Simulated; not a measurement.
# Pb2Ti2O6, PBE +U: a self-consistent calculation at fixed positions

Program: an electronic-structure code (development build), plane waves with its own PAW datasets. The cell matches entry 2107528 of the Crystallography Open Database, at 1.027 times its volume per atom.

## Input

Lengths are in Å, energies in eV and positions fractional. Keys for the starting density, mixing and convergence are left out.

```yaml
crystal:
  lattice:
    - [3.98591387, 0.0, 0.0]
    - [0.0, 3.98591387, 0.0]
    - [0.0, 0.0, 8.10461417]
  atoms:
    - { symbol: Pb, position: [0.0, 0.0, 0.0] }
    - { symbol: Pb, position: [0.0, 0.0, 0.5] }
    - { symbol: Ti, position: [0.5, 0.5, 0.2615] }
    - { symbol: Ti, position: [0.5, 0.5, 0.7615] }
    - { symbol: O, position: [0.5, 0.5, 0.0305] }
    - { symbol: O, position: [0.5, 0.5, 0.5305] }
    - { symbol: O, position: [0.5, 0.0, 0.2815] }
    - { symbol: O, position: [0.5, 0.0, 0.7815] }
    - { symbol: O, position: [0.0, 0.5, 0.2815] }
    - { symbol: O, position: [0.0, 0.5, 0.7815] }
kpoints:
  mp_grid: { grid: [5, 5, 3], shift: [0.0, 0.0, 0.5] }
magnetization:
  spin_polarized: true
scf:
  occupations: { method: fermi_dirac }
hamiltonian:
  pseudopotentials: { kind: paw }
  xc: pbe
  hubbard:
    projectors: all-electron-ortho-atomic
    sites: [{ species: Ti, l: d, u_eff: 4.74 }]
basis:
  ecutwfc: 420
```

## Result

- Free energy: -32216.7848 eV per cell, -3221.6785 eV per atom (its zero depends on the PAW datasets)
- Energy extrapolated to zero smearing: -32216.7848 eV per cell
- Valence electrons: 88
- k-points at the start of the run: 12
- Spin: collinear, with every site's spin moment under 0.01 μB

Electrons near each atom are the smooth valence density's integral over a sphere (radii in Å: Pb 1.40, Ti 1.40, O 0.95). The spheres may overlap, only waves up to 11 Å⁻¹ are summed, and the values aren't ionic charges.

| Atom | Electrons |
|---|---|
| Pb 1 | 11.77 |
| Pb 2 | 11.77 |
| Ti 3 | 11.60 |
| Ti 4 | 11.60 |
| O 5 | 5.69 |
| O 6 | 5.69 |
| O 7 | 5.70 |
| O 8 | 5.70 |
| O 9 | 5.70 |
| O 10 | 5.70 |

Long-wave Fourier components of the smooth valence density, as its integral over the cell times exp(-iG·r), in electrons:

| h k l | d, Å | Re | Im |
|---|---|---|---|
| 0 0 2 | 4.052 | -7.54 | 6.52 |
| 0 1 0 | 3.986 | -8.55 | 0.00 |
| 1 0 0 | 3.986 | -8.55 | 0.00 |
| 0 1 2 | 2.842 | 19.4 | 1.33 |
| 0 1 -2 | 2.842 | 19.4 | -1.33 |
| 1 0 2 | 2.842 | 19.4 | 1.33 |
| 1 0 -2 | 2.842 | 19.4 | -1.33 |
| 1 1 0 | 2.818 | 18.7 | 0.00 |
| 1 -1 0 | 2.818 | 18.7 | 0.00 |
| 1 1 2 | 2.314 | 19.9 | -6.80 |
| 1 1 -2 | 2.314 | 19.9 | 6.80 |
| 1 -1 2 | 2.314 | 19.9 | -6.80 |
| 1 -1 -2 | 2.314 | 19.9 | 6.80 |
| 0 0 4 | 2.026 | 31.1 | -15.9 |

This state isn't known to be the ground state.
